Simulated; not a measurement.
# W2Sr2S2Cu2, r2SCAN with spin-orbit coupling: a self-consistent calculation at fixed positions

Program: an electronic-structure code (development build), plane waves with its own PAW datasets. The cell is a known structure type with other elements put in, at an estimated volume. It was generated, and needn't be a real material.

## Input

Lengths are in Å, energies in eV and positions fractional. Keys for the starting density, mixing and convergence are left out.

```yaml
crystal:
  lattice:
    - [4.102228, 0.0, 0.0]
    - [0.0, 4.102228, 0.0]
    - [0.0, 0.0, 8.927368]
  atoms:
    - { symbol: W, position: [0.25, 0.75, 0.5] }
    - { symbol: W, position: [0.75, 0.25, 0.5] }
    - { symbol: Sr, position: [0.25, 0.25, 0.1601] }
    - { symbol: Sr, position: [0.75, 0.75, 0.8399] }
    - { symbol: S, position: [0.25, 0.25, 0.6708] }
    - { symbol: S, position: [0.75, 0.75, 0.3292] }
    - { symbol: Cu, position: [0.25, 0.75, 0.0] }
    - { symbol: Cu, position: [0.75, 0.25, 0.0] }
kpoints:
  mp_grid: { grid: [5, 5, 2], shift: [0.0, 0.0, 0.5] }
magnetization:
  noncollinear: true
  spin_orbit: true
scf:
  occupations: { method: gaussian, width: 0.1947 }
hamiltonian:
  pseudopotentials: { kind: paw_fr }
  xc: r2scan
basis:
  ecutwfc: 500
```

## Result

- Free energy: -42913.7336 eV per cell, -5364.2167 eV per atom (its zero depends on the PAW datasets)
- Energy extrapolated to zero smearing: -42913.6751 eV per cell
- Valence electrons: 98
- k-points at the start of the run: 6
- Spin: spinor wavefunctions, with every site's spin moment under 0.01 μB

Electrons near each atom are the smooth valence density's integral over a sphere (radii in Å: W 1.40, Sr 1.40, S 1.32, Cu 1.40). The spheres may overlap, only waves up to 11 Å⁻¹ are summed, and the values aren't ionic charges.

| Atom | Electrons |
|---|---|
| W 1 | 12.42 |
| W 2 | 12.42 |
| Sr 3 | 8.42 |
| Sr 4 | 8.42 |
| S 5 | 5.49 |
| S 6 | 5.49 |
| Cu 7 | 18.81 |
| Cu 8 | 18.81 |

Long-wave Fourier components of the smooth valence density, as its integral over the cell times exp(-iG·r), in electrons:

| h k l | d, Å | Re | Im |
|---|---|---|---|
| 0 0 1 | 8.927 | 15.4 | 0.00 |
| 0 0 2 | 4.464 | 43.9 | 0.00 |
| 0 1 1 | 3.728 | -3.70 | 0.00 |
| 0 1 -1 | 3.728 | 3.70 | 0.00 |
| 1 0 1 | 3.728 | -3.70 | 0.00 |
| 1 0 -1 | 3.728 | 3.70 | 0.00 |
| 0 1 2 | 3.020 | -12.7 | 0.00 |
| 0 1 -2 | 3.020 | 12.7 | 0.00 |
| 1 0 2 | 3.020 | -12.7 | 0.00 |
| 1 0 -2 | 3.020 | 12.7 | 0.00 |
| 0 0 3 | 2.976 | 10.6 | 0.00 |
| 1 1 0 | 2.901 | 29.0 | 0.00 |
| 1 -1 0 | 2.901 | -29.0 | 0.00 |
| 1 1 1 | 2.759 | 12.5 | 0.00 |

A later search on this cell and these settings reached a lower state, so the state above isn't the ground state.
